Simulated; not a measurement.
# V2As2, r2SCAN: a self-consistent calculation at fixed positions

Program: an electronic-structure code (development build), plane waves with its own PAW datasets. The cell is a known structure type with other elements put in, at an estimated volume. It was generated, and needn't be a real material.

## Input

Lengths are in Å, energies in eV and positions fractional. Keys for the starting density, mixing and convergence are left out.

```yaml
crystal:
  lattice:
    - [5.1312937, 2.56564685, 2.56564685]
    - [2.56564685, 5.1312937, 2.56564685]
    - [2.56564685, 2.56564685, 5.1312937]
  atoms:
    - { symbol: V, position: [0.0, 0.0, 0.0], spin: 2.0 }
    - { symbol: V, position: [0.5, 0.5, 0.5], spin: -2.0 }
    - { symbol: As, position: [0.25, 0.25, 0.25] }
    - { symbol: As, position: [0.75, 0.75, 0.75] }
kpoints:
  mp_grid: { grid: [6, 6, 6], shift: [0.5, 0.5, 0.5] }
magnetization:
  spin_polarized: true
scf:
  occupations: { method: fermi_dirac, width: 0.0406 }
hamiltonian:
  pseudopotentials: { kind: paw }
  xc: r2scan
basis:
  ecutwfc: 500
```

## Result

- Free energy: -15564.9853 eV per cell, -3891.2463 eV per atom (its zero depends on the PAW datasets)
- Energy extrapolated to zero smearing: -15564.9792 eV per cell
- Valence electrons: 56
- k-points at the start of the run: 108 (the crystal's symmetry wasn't imposed)
- Spin: collinear
- Total spin moment of the cell: about 0.0 μB

Electrons near each atom are the smooth valence density's integral over a sphere (radii in Å: V 1.40, As 1.40). The spheres may overlap, only waves up to 11 Å⁻¹ are summed, and the values aren't ionic charges. The spin moments are the program's own, from other spheres that don't overlap.

| Atom | Electrons | Spin moment, μB |
|---|---|---|
| V 1 | 12.14 | 1.86 |
| V 2 | 12.14 | -1.86 |
| As 3 | 14.40 | 0.00 |
| As 4 | 14.40 | 0.00 |

Long-wave Fourier components of the smooth valence density, as the integral over the cell of the density times exp(-iG·r), in electrons:

| h k l | d, Å | Re | Im |
|---|---|---|---|
| 0 1 1 | 2.963 | -3.57 | 0.00 |
| 1 0 1 | 2.963 | -3.53 | 0.00 |
| 1 1 0 | 2.963 | -3.53 | 0.00 |
| 2 2 2 | 2.963 | -3.52 | 0.00 |
| 1 1 2 | 2.566 | 32.7 | 0.00 |
| 1 2 1 | 2.566 | 32.7 | 0.00 |
| 2 1 1 | 2.566 | 32.6 | 0.00 |
| 1 0 -1 | 1.814 | 23.0 | 0.00 |
| 1 -1 0 | 1.814 | 23.0 | 0.00 |
| 0 1 -1 | 1.814 | 23.0 | 0.00 |
| 2 3 3 | 1.814 | 23.1 | 0.00 |
| 3 2 3 | 1.814 | 23.0 | 0.00 |
| 3 3 2 | 1.814 | 23.0 | 0.00 |
| 0 2 0 | 1.547 | -2.42 | 0.00 |

This state isn't known to be the ground state.
